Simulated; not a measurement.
# TeSe2La2, PBE: a self-consistent calculation at fixed positions

Program: an electronic-structure code (development build), plane waves with its own PAW datasets. The cell is a known structure type with other elements put in, at an estimated volume. It was generated, and needn't be a real material.

## Input

Lengths are in Å, energies in eV and positions fractional. Keys for the starting density, mixing and convergence are left out.

```yaml
crystal:
  lattice:
    - [0.0, 4.50172, 0.0]
    - [4.50172, 0.0, 0.0]
    - [2.25086, 2.25086, -7.149297]
  atoms:
    - { symbol: Te, position: [0.0, 0.0, 0.0] }
    - { symbol: Se, position: [0.25, 0.75, 0.5] }
    - { symbol: Se, position: [0.75, 0.25, 0.5] }
    - { symbol: La, position: [0.34175, 0.34175, 0.3165] }
    - { symbol: La, position: [0.65825, 0.65825, 0.6835] }
kpoints:
  mp_grid: { grid: [4, 4, 3], shift: [0.5, 0.5, 0.0] }
magnetization:
  spin_polarized: false
scf:
  occupations: { method: cold, width: 0.0643 }
  lower_state_search: "off"
hamiltonian:
  pseudopotentials: { kind: paw }
  xc: pbe
basis:
  ecutwfc: 420
```

## Result

- Free energy: -30423.2540 eV per cell, -6084.6508 eV per atom (its zero depends on the PAW datasets)
- Energy extrapolated to zero smearing: -30423.2540 eV per cell
- Valence electrons: 70
- k-points at the start of the run: 16
- Spin: not polarised

Electrons near each atom are the smooth valence density's integral over a sphere (radii in Å: Te 1.40, Se 1.40, La 1.40). The spheres may overlap, only waves up to 11 Å⁻¹ are summed, and the values aren't ionic charges.

| Atom | Electrons |
|---|---|
| Te 1 | 14.06 |
| Se 2 | 15.65 |
| Se 3 | 15.65 |
| La 4 | 8.54 |
| La 5 | 8.54 |

Long-wave Fourier components of the smooth valence density, as its integral over the cell times exp(-iG·r), in electrons:

| h k l | d, Å | Re | Im |
|---|---|---|---|
| 0 0 1 | 7.149 | -22.5 | 0.00 |
| 0 1 0 | 4.294 | 5.25 | 0.00 |
| 0 1 1 | 4.294 | 5.25 | 0.00 |
| 1 0 0 | 4.294 | 5.25 | 0.00 |
| 1 0 1 | 4.294 | 5.25 | 0.00 |
| 0 0 2 | 3.575 | 28.2 | 0.00 |
| 0 1 2 | 3.273 | 19.3 | 0.00 |
| 0 1 -1 | 3.273 | 19.3 | 0.00 |
| 1 0 2 | 3.273 | 19.3 | 0.00 |
| 1 0 -1 | 3.273 | 19.3 | 0.00 |
| 1 1 1 | 3.183 | -4.11 | 0.00 |
| 1 -1 0 | 3.183 | -4.11 | 0.00 |
| 1 1 0 | 2.908 | 27.4 | 0.00 |
| 1 1 2 | 2.908 | 27.4 | 0.00 |

This state isn't known to be the ground state.
